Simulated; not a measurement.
# Os2Mo6, PBE: a self-consistent calculation at fixed positions

Program: an electronic-structure code (development build), plane waves with its own PAW datasets. The cell is a known structure type with other elements put in, at an estimated volume. It was generated, and needn't be a real material.

## Input

Lengths are in Å, energies in eV and positions fractional. Keys for the starting density, mixing and convergence are left out.

```yaml
crystal:
  lattice:
    - [4.911118, 0.0, 0.0]
    - [0.0, 4.911118, 0.0]
    - [0.0, 0.0, 4.911118]
  atoms:
    - { symbol: Os, position: [0.0, 0.0, 0.0] }
    - { symbol: Os, position: [0.5, 0.5, 0.5] }
    - { symbol: Mo, position: [0.25, 0.0, 0.5] }
    - { symbol: Mo, position: [0.5, 0.75, 0.0] }
    - { symbol: Mo, position: [0.75, 0.0, 0.5] }
    - { symbol: Mo, position: [0.5, 0.25, 0.0] }
    - { symbol: Mo, position: [0.0, 0.5, 0.75] }
    - { symbol: Mo, position: [0.0, 0.5, 0.25] }
kpoints:
  mp_grid: { grid: [4, 4, 4], shift: [0.0, 0.0, 0.0] }
magnetization:
  spin_polarized: false
scf:
  occupations: { method: fermi_dirac, width: 0.123 }
  lower_state_search: "off"
hamiltonian:
  pseudopotentials: { kind: paw }
  xc: pbe
basis:
  ecutwfc: 420
```

## Result

- Free energy: -52504.8192 eV per cell, -6563.1024 eV per atom (its zero depends on the PAW datasets)
- Energy extrapolated to zero smearing: -52504.6022 eV per cell
- Valence electrons: 116
- k-points at the start of the run: 10
- Spin: not polarised

Electrons near each atom are the smooth valence density's integral over a sphere (radii in Å: Os 1.40, Mo 1.40). The spheres may overlap, only waves up to 11 Å⁻¹ are summed, and the values aren't ionic charges.

| Atom | Electrons |
|---|---|
| Os 1 | 15.16 |
| Os 2 | 15.16 |
| Mo 3 | 13.04 |
| Mo 4 | 13.04 |
| Mo 5 | 13.04 |
| Mo 6 | 13.04 |
| Mo 7 | 13.04 |
| Mo 8 | 13.04 |

Long-wave Fourier components of the smooth valence density, as its integral over the cell times exp(-iG·r), in electrons:

| h k l | d, Å | Re | Im |
|---|---|---|---|
| 0 1 1 | 3.473 | 3.02 | 0.00 |
| 0 1 -1 | 3.473 | 3.02 | 0.00 |
| 1 0 1 | 3.473 | 3.02 | 0.00 |
| 1 0 -1 | 3.473 | 3.02 | 0.00 |
| 1 1 0 | 3.473 | 3.02 | 0.00 |
| 1 -1 0 | 3.473 | 3.02 | 0.00 |
| 0 0 2 | 2.456 | 26.4 | 0.00 |
| 0 2 0 | 2.456 | 26.4 | 0.00 |
| 2 0 0 | 2.456 | 26.4 | 0.00 |
| 0 1 2 | 2.196 | 20.3 | 0.00 |
| 0 1 -2 | 2.196 | 20.3 | 0.00 |
| 0 2 1 | 2.196 | -20.3 | 0.00 |
| 0 2 -1 | 2.196 | -20.3 | 0.00 |
| 1 0 2 | 2.196 | -20.3 | 0.00 |

This state isn't known to be the ground state.
